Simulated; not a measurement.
# CH4, a composed functional: a self-consistent calculation at fixed positions

Program: an electronic-structure code (development build), plane waves with its own PAW datasets. The system is an isolated atom, molecule or cluster in a periodic box.

## Input

Lengths are in Å, energies in eV and positions fractional. Keys for the starting density, mixing and convergence are left out.

```yaml
crystal:
  lattice:
    - [11.158449, 0.0, 0.0]
    - [0.0, 11.282845, 0.0]
    - [0.0, 0.0, 11.112983]
  atoms:
    - { symbol: C, position: [0.461213553, 0.48947445, 0.489623053] }
    - { symbol: H, position: [0.46130587, 0.468013538, 0.568146322] }
    - { symbol: H, position: [0.430094063, 0.574647811, 0.470879966] }
    - { symbol: H, position: [0.569905937, 0.493246847, 0.449887371] }
    - { symbol: H, position: [0.43368609, 0.425352189, 0.431853678] }
kpoints:
  mp_grid: { grid: [1, 1, 1], shift: [0.0, 0.0, 0.0] }
magnetization:
  spin_polarized: false
scf:
  occupations: { method: gaussian, width: 0.0123 }
  lower_state_search: "off"
hamiltonian:
  pseudopotentials: { kind: paw }
  xc: { exchange: { slater: 0.5, b88: 0.5 }, correlation: pbesol }
basis:
  ecutwfc: 420
```

## Result

- Free energy: -307.2899 eV per cell, -61.4580 eV per atom (its zero depends on the PAW datasets)
- Energy extrapolated to zero smearing: -307.2899 eV per cell
- Valence electrons: 8
- k-points at the start of the run: 1
- Spin: not polarised

Electrons near each atom are the smooth valence density's integral over a sphere (radii in Å: C 1.06, H 0.66). The spheres may overlap, only waves up to 11 Å⁻¹ are summed, and the values aren't ionic charges.

| Atom | Electrons |
|---|---|
| C 1 | 4.76 |
| H 2 | 1.14 |
| H 3 | 0.92 |
| H 4 | 0.67 |
| H 5 | 0.96 |

Long-wave Fourier components of the smooth valence density, as its integral over the cell times exp(-iG·r), in electrons:

| h k l | d, Å | Re | Im |
|---|---|---|---|
| 0 1 0 | 11.283 | -7.51 | -0.48 |
| 1 0 0 | 11.158 | -7.31 | -1.55 |
| 0 0 1 | 11.113 | -7.49 | -0.72 |
| 1 1 0 | 7.934 | 6.78 | 1.87 |
| 1 -1 0 | 7.934 | 6.95 | 0.96 |
| 0 1 1 | 7.917 | 6.98 | 1.07 |
| 0 1 -1 | 7.917 | 7.08 | -0.22 |
| 1 0 1 | 7.874 | 6.77 | 2.08 |
| 1 0 -1 | 7.874 | 6.93 | 0.83 |
| 1 1 1 | 6.457 | -6.27 | -2.28 |
| 1 1 -1 | 6.457 | -6.47 | -1.19 |
| 1 -1 1 | 6.457 | -6.49 | -1.51 |
| 1 -1 -1 | 6.457 | -6.52 | -0.35 |
| 0 2 0 | 5.641 | 6.20 | 0.86 |

This state isn't known to be the ground state.
